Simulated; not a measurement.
# Hg2Cl8Se2Pd, a composed functional: a self-consistent calculation at fixed positions

Program: an electronic-structure code (development build), plane waves with its own PAW datasets. The cell is a crystal's, with a point defect. It was generated, and needn't be a real material.

## Input

Lengths are in Å, energies in eV and positions fractional. Keys for the starting density, mixing and convergence are left out.

```yaml
crystal:
  lattice:
    - [5.427321, 3.280454, 0.200255]
    - [5.460933, -3.336885, 0.229698]
    - [2.845678, 0.023364, -8.685831]
  atoms:
    - { symbol: Hg, position: [0.156271, 0.117675, 0.618301] }
    - { symbol: Hg, position: [0.866729, 0.857238, 0.386227] }
    - { symbol: Cl, position: [0.903816, 0.929256, 0.709463] }
    - { symbol: Se, position: [0.068854, 0.09232, 0.30324] }
    - { symbol: Cl, position: [0.903267, 0.360406, 0.853447] }
    - { symbol: Cl, position: [0.638441, 0.095787, 0.134276] }
    - { symbol: Cl, position: [0.102749, 0.614355, 0.134865] }
    - { symbol: Cl, position: [0.363023, 0.904192, 0.860149] }
    - { symbol: Pd, position: [0.00246, 0.985829, 0.008133] }
    - { symbol: Se, position: [0.365977, 0.366141, 0.826123] }
    - { symbol: Cl, position: [0.614342, 0.631194, 0.175198] }
    - { symbol: Cl, position: [0.352412, 0.356697, 0.48641] }
    - { symbol: Cl, position: [0.649631, 0.662793, 0.50374] }
kpoints:
  mp_grid: { grid: [3, 3, 2], shift: [0.0, 0.5, 0.0] }
magnetization:
  spin_polarized: false
scf:
  occupations: { method: fermi_dirac }
  lower_state_search: "off"
hamiltonian:
  pseudopotentials: { kind: paw }
  xc:
    exchange: { pbe: { weight: 1.0, kappa: 1.077, mu: 0.1075 } }
    correlation: { pbe: { weight: 1.0, beta: 0.0464 } }
basis:
  ecutwfc: 420
```

## Result

- Free energy: -53468.8723 eV per cell, -4112.9902 eV per atom (its zero depends on the PAW datasets)
- Energy extrapolated to zero smearing: -53468.6343 eV per cell
- Valence electrons: 146
- k-points at the start of the run: 10
- Spin: not polarised

Electrons near each atom are the smooth valence density's integral over a sphere (radii in Å: Hg 1.40, Cl 1.28, Se 1.40, Pd 1.40). The spheres may overlap, only waves up to 11 Å⁻¹ are summed, and the values aren't ionic charges.

| Atom | Electrons |
|---|---|
| Hg 1 | 18.64 |
| Hg 2 | 18.83 |
| Cl 3 | 6.17 |
| Se 4 | 14.84 |
| Cl 5 | 6.12 |
| Cl 6 | 6.21 |
| Cl 7 | 6.15 |
| Cl 8 | 6.19 |
| Pd 9 | 17.51 |
| Se 10 | 14.39 |
| Cl 11 | 5.95 |
| Cl 12 | 6.13 |
| Cl 13 | 6.27 |

Long-wave Fourier components of the smooth valence density, as its integral over the cell times exp(-iG·r), in electrons:

| h k l | d, Å | Re | Im |
|---|---|---|---|
| 0 0 1 | 8.791 | -4.05 | -0.90 |
| 0 1 0 | 5.626 | 37.4 | -8.34 |
| 1 0 0 | 5.564 | 35.3 | -11.0 |
| 1 1 0 | 5.240 | 12.5 | 2.41 |
| 1 1 1 | 5.166 | 23.6 | 1.41 |
| 0 1 1 | 5.072 | 14.9 | -11.2 |
| 1 0 1 | 5.063 | 18.2 | -14.6 |
| 0 1 -1 | 4.464 | -24.5 | 7.45 |
| 1 0 -1 | 4.408 | -24.7 | 11.2 |
| 0 0 2 | 4.396 | -0.66 | 10.9 |
| 1 1 -1 | 4.041 | 10.1 | 12.6 |
| 1 1 2 | 3.940 | -13.6 | 3.95 |
| 1 0 2 | 3.737 | -1.94 | 6.69 |
| 0 1 2 | 3.726 | 1.61 | 6.88 |

This state isn't known to be the ground state.
